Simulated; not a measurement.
# Co2Sr2S4, r2SCAN: a self-consistent calculation at fixed positions

Program: an electronic-structure code (development build), plane waves with its own PAW datasets. The cell is a known structure type with other elements put in, at an estimated volume. It was generated, and needn't be a real material.

## Input

Lengths are in Å, energies in eV and positions fractional. Keys for the starting density, mixing and convergence are left out.

```yaml
crystal:
  lattice:
    - [0.0, 6.24126296, 0.0]
    - [-3.60339732, 4.16083861, 7.12577319]
    - [0.0, 4.16083861, 7.12577319]
  atoms:
    - { symbol: Co, position: [0.0, 0.0, 0.0] }
    - { symbol: Co, position: [0.5, 0.5, 0.5] }
    - { symbol: Sr, position: [0.0, 0.0, 0.5] }
    - { symbol: Sr, position: [0.5, 0.5, 0.0] }
    - { symbol: S, position: [0.452, 0.0, 0.822] }
    - { symbol: S, position: [0.952, 0.5, 0.322] }
    - { symbol: S, position: [0.048, 0.5, 0.678] }
    - { symbol: S, position: [0.548, 0.0, 0.178] }
kpoints:
  mp_grid: { grid: [4, 5, 6], shift: [0.5, 0.0, 0.0] }
magnetization:
  spin_polarized: true
scf:
  occupations: { method: methfessel_paxton, width: 0.2542 }
hamiltonian:
  pseudopotentials: { kind: paw }
  xc: r2scan
basis:
  ecutwfc: 500
```

## Result

- Free energy: -21004.3850 eV per cell, -2625.5481 eV per atom (its zero depends on the PAW datasets)
- Energy extrapolated to zero smearing: -21004.3903 eV per cell
- Valence electrons: 78
- k-points at the start of the run: 60 (the crystal's symmetry wasn't imposed)
- Spin: collinear
- Total spin moment of the cell: about 0.0 μB

Electrons near each atom are the smooth valence density's integral over a sphere (radii in Å: Co 1.39, Sr 1.40, S 1.32). The spheres may overlap, only waves up to 11 Å⁻¹ are summed, and the values aren't ionic charges. The spin moments are the program's own, from other spheres that don't overlap.

| Atom | Electrons | Spin moment, μB |
|---|---|---|
| Co 1 | 16.35 | -2.43 |
| Co 2 | 16.35 | 2.43 |
| Sr 3 | 8.07 | -0.03 |
| Sr 4 | 8.07 | 0.03 |
| S 5 | 5.45 | 0.04 |
| S 6 | 5.45 | -0.04 |
| S 7 | 5.45 | -0.04 |
| S 8 | 5.45 | 0.04 |

Long-wave Fourier components of the smooth valence density, as its integral over the cell times exp(-iG·r), in electrons:

| h k l | d, Å | Re | Im |
|---|---|---|---|
| 0 1 1 | 7.126 | 24.5 | 0.00 |
| 0 2 2 | 3.563 | 28.9 | 0.00 |
| 1 0 1 | 3.088 | 14.1 | 0.00 |
| 1 2 1 | 3.088 | 14.1 | 0.00 |
| 2 1 1 | 3.088 | 14.1 | 0.00 |
| 1 1 0 | 2.996 | 24.0 | 0.00 |
| 1 -1 0 | 2.996 | 24.0 | 0.00 |
| 2 2 2 | 2.996 | 24.0 | 0.00 |
| 1 1 2 | 2.695 | 38.9 | 0.00 |
| 1 3 2 | 2.695 | 38.9 | 0.00 |
| 2 0 0 | 2.695 | 39.0 | 0.00 |
| 1 0 -1 | 2.521 | 10.6 | 0.00 |
| 1 -2 -1 | 2.521 | 10.5 | 0.00 |
| 2 3 3 | 2.521 | 10.4 | 0.00 |

This state isn't known to be the ground state.
